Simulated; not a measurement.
# HGeGaEu, PBE: a self-consistent calculation at fixed positions

Program: an electronic-structure code (development build), plane waves with its own PAW datasets. The cell is a known structure type with other elements put in, then strained and with its atoms displaced. It was generated, and needn't be a real material.

## Input

Lengths are in Å, energies in eV and positions fractional. Keys for the starting density, mixing and convergence are left out.

```yaml
crystal:
  lattice:
    - [2.171114, 3.633758, 0.063535]
    - [-2.167316, 3.631565, 0.045992]
    - [0.019874, 0.071638, 4.935669]
  atoms:
    - { symbol: H, position: [0.661204, 0.646168, 0.958138] }
    - { symbol: Ge, position: [0.338522, 0.305991, 0.466049] }
    - { symbol: Ga, position: [0.655354, 0.659152, 0.616663] }
    - { symbol: Eu, position: [0.986313, 0.00623, 0.010025] }
kpoints:
  mp_grid: { grid: [5, 5, 4], shift: [0.5, 0.0, 0.0] }
magnetization:
  spin_polarized: false
scf:
  occupations: { method: fermi_dirac }
  lower_state_search: "off"
hamiltonian:
  pseudopotentials: { kind: paw }
  xc: pbe
basis:
  ecutwfc: 420
```

## Result

- Free energy: -16855.4724 eV per cell, -4213.8681 eV per atom (its zero depends on the PAW datasets)
- Energy extrapolated to zero smearing: -16855.0615 eV per cell
- Valence electrons: 45
- k-points at the start of the run: 51
- Spin: not polarised

Electrons near each atom are the smooth valence density's integral over a sphere (radii in Å: H 0.66, Ge 1.40, Ga 1.40, Eu 1.40). The spheres may overlap, only waves up to 11 Å⁻¹ are summed, and the values aren't ionic charges.

| Atom | Electrons |
|---|---|
| H 1 | 0.68 |
| Ge 2 | 12.97 |
| Ga 3 | 12.25 |
| Eu 4 | 14.72 |

Long-wave Fourier components of the smooth valence density, as its integral over the cell times exp(-iG·r), in electrons:

| h k l | d, Å | Re | Im |
|---|---|---|---|
| 0 0 1 | 4.934 | -5.90 | 4.30 |
| 1 0 0 | 3.726 | -0.49 | 0.79 |
| 0 1 0 | 3.723 | 1.67 | -1.54 |
| 1 1 0 | 3.631 | 0.35 | -0.93 |
| 1 0 1 | 3.005 | 11.1 | 0.86 |
| 0 1 1 | 2.984 | 8.84 | 0.09 |
| 1 1 1 | 2.967 | 25.1 | -3.18 |
| 0 1 -1 | 2.960 | 23.1 | 6.56 |
| 1 0 -1 | 2.942 | 24.5 | 6.73 |
| 1 1 -1 | 2.884 | 10.1 | 0.33 |
| 0 0 2 | 2.467 | 16.9 | -5.21 |
| 1 -1 0 | 2.169 | 22.1 | -0.61 |
| 2 1 0 | 2.115 | 21.6 | 3.12 |
| 1 2 0 | 2.113 | 21.3 | 3.70 |

This state isn't known to be the ground state.
